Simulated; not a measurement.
# Pb3Pd9, LDA: a self-consistent calculation at fixed positions

Program: an electronic-structure code (development build), plane waves with its own PAW datasets. The cell is a slab in vacuum. It was generated, and needn't be a real material.

## Input

Lengths are in Å, energies in eV and positions fractional. Keys for the starting density, mixing and convergence are left out.

```yaml
crystal:
  lattice:
    - [4.06245, 0.0, 0.0]
    - [0.155024, -4.24992, 0.0]
    - [0.0, 0.0, 26.87996393]
  atoms:
    - { symbol: Pb, position: [0.977002, 0.978585, 0.31622066] }
    - { symbol: Pb, position: [0.92398, 0.929323, 0.45817707] }
    - { symbol: Pb, position: [0.877305, 0.828302, 0.6143624] }
    - { symbol: Pd, position: [0.500631, 0.980148, 0.39333427] }
    - { symbol: Pd, position: [0.367521, 0.824055, 0.53801115] }
    - { symbol: Pd, position: [0.376629, 0.948877, 0.67643401] }
    - { symbol: Pd, position: [0.83185, 0.524158, 0.39371321] }
    - { symbol: Pd, position: [0.935638, 0.407126, 0.53762176] }
    - { symbol: Pd, position: [0.819918, 0.368494, 0.68377934] }
    - { symbol: Pd, position: [0.460369, 0.535269, 0.32236427] }
    - { symbol: Pd, position: [0.367646, 0.46571, 0.45344256] }
    - { symbol: Pd, position: [0.380926, 0.515494, 0.6105439] }
kpoints:
  mp_grid: { grid: [5, 4, 1], shift: [0.5, 0.5, 0.0] }
magnetization:
  spin_polarized: false
scf:
  occupations: { method: fermi_dirac }
  lower_state_search: "off"
hamiltonian:
  pseudopotentials: { kind: paw }
  xc: lda
efield:
  axis: 3
  dipole_correction: true
  amplitude: -0.148
basis:
  ecutwfc: 420
```

## Result

- Free energy: -96403.2340 eV per cell, -8033.6028 eV per atom (its zero depends on the PAW datasets)
- Energy extrapolated to zero smearing: -96403.1012 eV per cell
- Valence electrons: 204
- k-points at the start of the run: 10
- Spin: not polarised

Electrons near each atom are the smooth valence density's integral over a sphere (radii in Å: Pb 1.40, Pd 1.40). The spheres may overlap, only waves up to 11 Å⁻¹ are summed, and the values aren't ionic charges.

| Atom | Electrons |
|---|---|
| Pb 1 | 12.05 |
| Pb 2 | 12.34 |
| Pb 3 | 12.44 |
| Pd 4 | 17.70 |
| Pd 5 | 17.47 |
| Pd 6 | 17.31 |
| Pd 7 | 17.78 |
| Pd 8 | 17.29 |
| Pd 9 | 17.18 |
| Pd 10 | 17.32 |
| Pd 11 | 17.46 |
| Pd 12 | 17.77 |

Long-wave Fourier components of the smooth valence density, as the integral over the cell of the density times exp(-iG·r), in electrons:

| h k l | d, Å | Re | Im |
|---|---|---|---|
| 0 0 1 | 26.880 | -146 | 1.71 |
| 0 0 2 | 13.440 | 28.4 | 0.76 |
| 0 0 3 | 8.960 | 45.9 | -6.25 |
| 0 0 4 | 6.720 | -36.0 | 8.73 |
| 0 0 5 | 5.376 | -7.59 | -3.59 |
| 0 0 6 | 4.480 | 18.2 | -6.90 |
| 0 1 0 | 4.250 | -20.5 | 18.7 |
| 0 1 1 | 4.198 | 22.1 | -15.0 |
| 0 1 -1 | 4.198 | 13.1 | -17.5 |
| 1 0 0 | 4.060 | -16.2 | -0.64 |
| 0 1 2 | 4.052 | -10.1 | 10.2 |
| 0 1 -2 | 4.052 | -10.6 | 7.96 |
| 1 0 1 | 4.014 | 13.9 | 6.98 |
| 1 0 -1 | 4.014 | 5.98 | -0.40 |

This state isn't known to be the ground state.
